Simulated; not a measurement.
# S2CLi2, a composed functional: a self-consistent calculation at fixed positions

Program: an electronic-structure code (development build), plane waves with its own PAW datasets. The cell is a known structure type with other elements put in, at an estimated volume. It was generated, and needn't be a real material.

## Input

Lengths are in Å, energies in eV and positions fractional. Keys for the starting density, mixing and convergence are left out.

```yaml
crystal:
  lattice:
    - [0.0, 4.370832, 0.0]
    - [4.370832, 0.0, 0.0]
    - [2.185416, 2.185416, -5.137831]
  atoms:
    - { symbol: S, position: [0.1419, 0.1419, 0.7162] }
    - { symbol: S, position: [0.8581, 0.8581, 0.2838] }
    - { symbol: C, position: [0.0, 0.0, 0.0] }
    - { symbol: Li, position: [0.75, 0.25, 0.5] }
    - { symbol: Li, position: [0.25, 0.75, 0.5] }
kpoints:
  mp_grid: { grid: [3, 3, 2], shift: [0, 0, 0] }
magnetization:
  spin_polarized: false
scf:
  occupations: { method: fermi_dirac }
hamiltonian:
  pseudopotentials: { kind: paw }
  xc: { exchange: pbe, correlation: pbe, exx: { coeff: 0.145 } }
basis:
  ecutwfc: 420
```

## Result

The hybrid ran on the mesh above. Its free energy and density were then corrected to a 5×5×4 mesh, by adding the change that a PBE run showed between the two meshes.

- Free energy: -2463.5542 eV per cell, -492.7108 eV per atom (its zero depends on the PAW datasets)
- Valence electrons: 22
- k-points at the start of the run: 8
- Spin: not polarised

Electrons near each atom are the smooth valence density's integral over a sphere (radii in Å: S 1.32, C 1.06, Li 1.40). The spheres may overlap, only waves up to 11 Å⁻¹ are summed, and the values aren't ionic charges.

| Atom | Electrons |
|---|---|
| S 1 | 6.20 |
| S 2 | 6.20 |
| C 3 | 4.89 |
| Li 4 | 2.90 |
| Li 5 | 2.90 |

Long-wave Fourier components of the smooth valence density, as its integral over the cell times exp(-iG·r), in electrons:

| h k l | d, Å | Re | Im |
|---|---|---|---|
| 0 0 1 | 5.138 | -3.45 | 0.00 |
| 0 1 0 | 4.022 | 7.85 | 0.00 |
| 0 1 1 | 4.022 | 7.83 | 0.00 |
| 1 0 0 | 4.022 | 7.85 | 0.00 |
| 1 0 1 | 4.022 | 7.83 | 0.00 |
| 1 1 1 | 3.091 | 4.16 | 0.00 |
| 1 -1 0 | 3.091 | 4.16 | 0.00 |
| 0 1 2 | 2.696 | -1.80 | 0.00 |
| 0 1 -1 | 2.696 | -1.82 | 0.00 |
| 1 0 2 | 2.696 | -1.80 | 0.00 |
| 1 0 -1 | 2.696 | -1.82 | 0.00 |
| 1 1 0 | 2.648 | 4.71 | 0.00 |
| 1 1 2 | 2.648 | 4.74 | 0.00 |
| 1 -1 1 | 2.648 | 4.74 | 0.00 |

This state isn't known to be the ground state.
